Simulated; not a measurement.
# Se2Fe3Cl2O6, r2SCAN: a self-consistent calculation at fixed positions

Program: an electronic-structure code (development build), plane waves with its own PAW datasets. The cell is a known structure type with other elements put in, at an estimated volume. It was generated, and needn't be a real material.

## Input

Lengths are in Å, energies in eV and positions fractional. Keys for the starting density, mixing and convergence are left out.

```yaml
crystal:
  lattice:
    - [4.40609, 3.066058, 0.0]
    - [4.40609, -3.066058, 0.0]
    - [2.587042, 0.0, -7.017003]
  atoms:
    - { symbol: Se, position: [0.84244, 0.84244, 0.73715] }
    - { symbol: Se, position: [0.15756, 0.15756, 0.26285] }
    - { symbol: Fe, position: [0.0, 0.0, 0.0], spin: 4.0 }
    - { symbol: Fe, position: [0.43034, 0.43034, 0.82039], spin: -4.0 }
    - { symbol: Fe, position: [0.56966, 0.56966, 0.17961], spin: -4.0 }
    - { symbol: Cl, position: [0.28908, 0.28908, 0.62983] }
    - { symbol: Cl, position: [0.71092, 0.71092, 0.37017] }
    - { symbol: O, position: [0.72895, 0.11095, 0.8494] }
    - { symbol: O, position: [0.88905, 0.27105, 0.1506] }
    - { symbol: O, position: [0.27105, 0.88905, 0.1506] }
    - { symbol: O, position: [0.11095, 0.72895, 0.8494] }
    - { symbol: O, position: [0.3508, 0.3508, 0.1343] }
    - { symbol: O, position: [0.6492, 0.6492, 0.8657] }
kpoints:
  mp_grid: { grid: [4, 4, 3], shift: [0.5, 0.5, 0.0] }
magnetization:
  spin_polarized: true
scf:
  occupations: { method: gaussian, width: 0.0356 }
hamiltonian:
  pseudopotentials: { kind: paw }
  xc: r2scan
basis:
  ecutwfc: 500
```

## Result

- Free energy: -29989.2222 eV per cell, -2306.8632 eV per atom (its zero depends on the PAW datasets)
- Energy extrapolated to zero smearing: -29989.2222 eV per cell
- Valence electrons: 130
- k-points at the start of the run: 16
- Spin: collinear
- Total spin moment of the cell: about -4.0 μB

Electrons near each atom are the smooth valence density's integral over a sphere (radii in Å: Se 1.40, Fe 1.40, Cl 1.28, O 0.95). The spheres may overlap, only waves up to 11 Å⁻¹ are summed, and the values aren't ionic charges. The spin moments are the program's own, from other spheres that don't overlap.

| Atom | Electrons | Spin moment, μB |
|---|---|---|
| Se 1 | 16.91 | 0.00 |
| Se 2 | 16.91 | 0.00 |
| Fe 3 | 16.07 | 3.17 |
| Fe 4 | 15.87 | -3.21 |
| Fe 5 | 15.87 | -3.21 |
| Cl 6 | 6.31 | -0.05 |
| Cl 7 | 6.31 | -0.05 |
| O 8 | 5.91 | -0.02 |
| O 9 | 5.91 | -0.02 |
| O 10 | 5.91 | -0.02 |
| O 11 | 5.91 | -0.02 |
| O 12 | 5.88 | -0.04 |
| O 13 | 5.88 | -0.04 |

Long-wave Fourier components of the smooth valence density, as its integral over the cell times exp(-iG·r), in electrons:

| h k l | d, Å | Re | Im |
|---|---|---|---|
| 0 0 1 | 7.017 | 37.4 | 0.00 |
| 0 1 0 | 4.925 | 1.22 | 0.00 |
| 1 0 0 | 4.925 | 1.22 | 0.00 |
| 0 1 1 | 4.490 | -9.79 | 0.00 |
| 1 0 1 | 4.490 | -9.79 | 0.00 |
| 1 1 1 | 4.265 | -19.9 | 0.00 |
| 1 1 0 | 4.134 | 18.9 | 0.00 |
| 0 1 -1 | 3.690 | 15.6 | 0.00 |
| 1 0 -1 | 3.690 | 15.6 | 0.00 |
| 0 0 2 | 3.509 | -33.7 | 0.00 |
| 1 1 2 | 3.296 | -4.59 | 0.00 |
| 0 1 2 | 3.184 | 5.08 | 0.00 |
| 1 0 2 | 3.184 | 5.08 | 0.00 |
| 1 1 -1 | 3.121 | 71.2 | 0.00 |

This state isn't known to be the ground state.
